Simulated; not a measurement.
# LaO3Mn, ωPBEh: a self-consistent calculation at fixed positions

Program: an electronic-structure code (development build), plane waves with its own PAW datasets. The cell is strained, with displaced atoms. It was generated, and needn't be a real material.

## Input

Lengths are in Å, energies in eV and positions fractional. Keys for the starting density, mixing and convergence are left out.

```yaml
crystal:
  lattice:
    - [3.657075, -0.036549, 0.007542]
    - [-0.036549, 3.987503, 0.022663]
    - [0.007542, 0.022663, 3.948675]
  atoms:
    - { symbol: La, position: [0.98432, 0.005271, 0.024209] }
    - { symbol: O, position: [0.533318, 0.44638, 0.01697] }
    - { symbol: O, position: [0.947259, 0.488649, 0.524476] }
    - { symbol: O, position: [0.472926, 0.017346, 0.462003] }
    - { symbol: Mn, position: [0.493273, 0.501717, 0.509729], spin: 4.5 }
kpoints:
  mp_grid: { grid: [3, 3, 3], shift: [0, 0, 0] }
magnetization:
  spin_polarized: true
scf:
  occupations: { method: fermi_dirac }
hamiltonian:
  pseudopotentials: { kind: paw }
  xc: wpbeh
basis:
  ecutwfc: 420
```

## Result

The hybrid ran on the mesh above. Its free energy and density were then corrected to a 5×5×5 mesh, by adding the change that a PBE run showed between the two meshes.

- Free energy: -11856.1025 eV per cell, -2371.2205 eV per atom (its zero depends on the PAW datasets)
- Valence electrons: 44
- k-points at the start of the run: 14
- Spin: collinear
- Total spin moment of the cell: about 4.1 μB

Electrons near each atom are the smooth valence density's integral over a sphere (radii in Å: La 1.40, O 0.95, Mn 1.40). The spheres may overlap, only waves up to 11 Å⁻¹ are summed, and the values aren't ionic charges. The spin moments are the program's own, from other spheres that don't overlap.

| Atom | Electrons | Spin moment, μB |
|---|---|---|
| La 1 | 8.11 | 0.01 |
| O 2 | 5.78 | 0.00 |
| O 3 | 5.90 | 0.04 |
| O 4 | 5.78 | 0.03 |
| Mn 5 | 15.93 | 3.03 |

Long-wave Fourier components of the smooth valence density, as its integral over the cell times exp(-iG·r), in electrons:

| h k l | d, Å | Re | Im |
|---|---|---|---|
| 0 1 0 | 3.987 | -10.9 | -2.74 |
| 0 0 1 | 3.949 | -11.0 | -1.16 |
| 1 0 0 | 3.657 | -11.2 | 1.88 |
| 0 1 1 | 2.822 | 9.11 | -3.34 |
| 0 1 -1 | 2.789 | 9.48 | 1.49 |
| 1 -1 0 | 2.721 | 8.38 | -3.54 |
| 1 0 1 | 2.688 | 8.53 | 1.91 |
| 1 0 -1 | 2.677 | 8.93 | -0.03 |
| 1 1 0 | 2.669 | 8.83 | -0.87 |
| 1 -1 -1 | 2.245 | 3.71 | -0.33 |
| 1 -1 1 | 2.236 | 3.12 | 0.00 |
| 1 1 1 | 2.223 | 3.99 | 2.08 |
| 1 1 -1 | 2.200 | 3.47 | 1.70 |
| 0 2 0 | 1.993 | 17.2 | 1.41 |

This state isn't known to be the ground state.
